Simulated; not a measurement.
# Pd2LaPb3, r2SCAN: a self-consistent calculation at fixed positions

Program: an electronic-structure code (development build), plane waves with its own PAW datasets. The cell is a known structure type with other elements put in, then strained and with its atoms displaced. It was generated, and needn't be a real material.

## Input

Lengths are in Å, energies in eV and positions fractional. Keys for the starting density, mixing and convergence are left out.

```yaml
crystal:
  lattice:
    - [6.167685, -0.011956, 0.023056]
    - [-3.094197, 5.485914, 0.001541]
    - [0.017692, 0.01158, 4.778711]
  atoms:
    - { symbol: Pd, position: [0.325662, 0.685187, 0.995622] }
    - { symbol: Pd, position: [0.616949, 0.350501, 0.993738] }
    - { symbol: La, position: [0.128137, 0.033371, 0.911903] }
    - { symbol: Pb, position: [0.46223, 0.990574, 0.492645] }
    - { symbol: Pb, position: [0.46891, 0.486545, 0.469991] }
    - { symbol: Pb, position: [0.006438, 0.540988, 0.439587] }
kpoints:
  mp_grid: { grid: [4, 4, 4], shift: [0.5, 0.5, 0.5] }
magnetization:
  spin_polarized: false
scf:
  occupations: { method: fermi_dirac, width: 0.0982 }
  lower_state_search: "off"
hamiltonian:
  pseudopotentials: { kind: paw }
  xc: r2scan
basis:
  ecutwfc: 500
```

## Result

- Free energy: -55999.5874 eV per cell, -9333.2646 eV per atom (its zero depends on the PAW datasets)
- Energy extrapolated to zero smearing: -55999.5340 eV per cell
- Valence electrons: 89
- k-points at the start of the run: 32
- Spin: not polarised

Electrons near each atom are the smooth valence density's integral over a sphere (radii in Å: Pd 1.40, La 1.40, Pb 1.40). The spheres may overlap, only waves up to 11 Å⁻¹ are summed, and the values aren't ionic charges.

| Atom | Electrons |
|---|---|
| Pd 1 | 17.28 |
| Pd 2 | 17.30 |
| La 3 | 8.24 |
| Pb 4 | 12.20 |
| Pb 5 | 12.15 |
| Pb 6 | 12.13 |

Long-wave Fourier components of the smooth valence density, as its integral over the cell times exp(-iG·r), in electrons:

| h k l | d, Å | Re | Im |
|---|---|---|---|
| 0 1 0 | 5.480 | -18.9 | 2.72 |
| 1 -1 0 | 5.384 | -16.2 | -11.0 |
| 1 0 0 | 5.366 | -24.3 | -14.3 |
| 0 0 1 | 4.779 | 5.10 | -1.73 |
| 0 1 1 | 3.610 | 0.40 | 5.35 |
| 0 1 -1 | 3.593 | -2.39 | -7.93 |
| 1 0 1 | 3.584 | -2.57 | -1.96 |
| 1 -1 1 | 3.581 | 3.09 | 0.85 |
| 1 -1 -1 | 3.567 | 0.62 | -6.92 |
| 1 0 -1 | 3.553 | -5.46 | -2.07 |
| 1 -2 0 | 3.148 | 17.3 | 10.3 |
| 1 1 0 | 3.138 | 18.5 | 0.23 |
| 2 -1 0 | 3.084 | 13.0 | 5.91 |
| 0 2 0 | 2.740 | 11.6 | -0.30 |

This state isn't known to be the ground state.
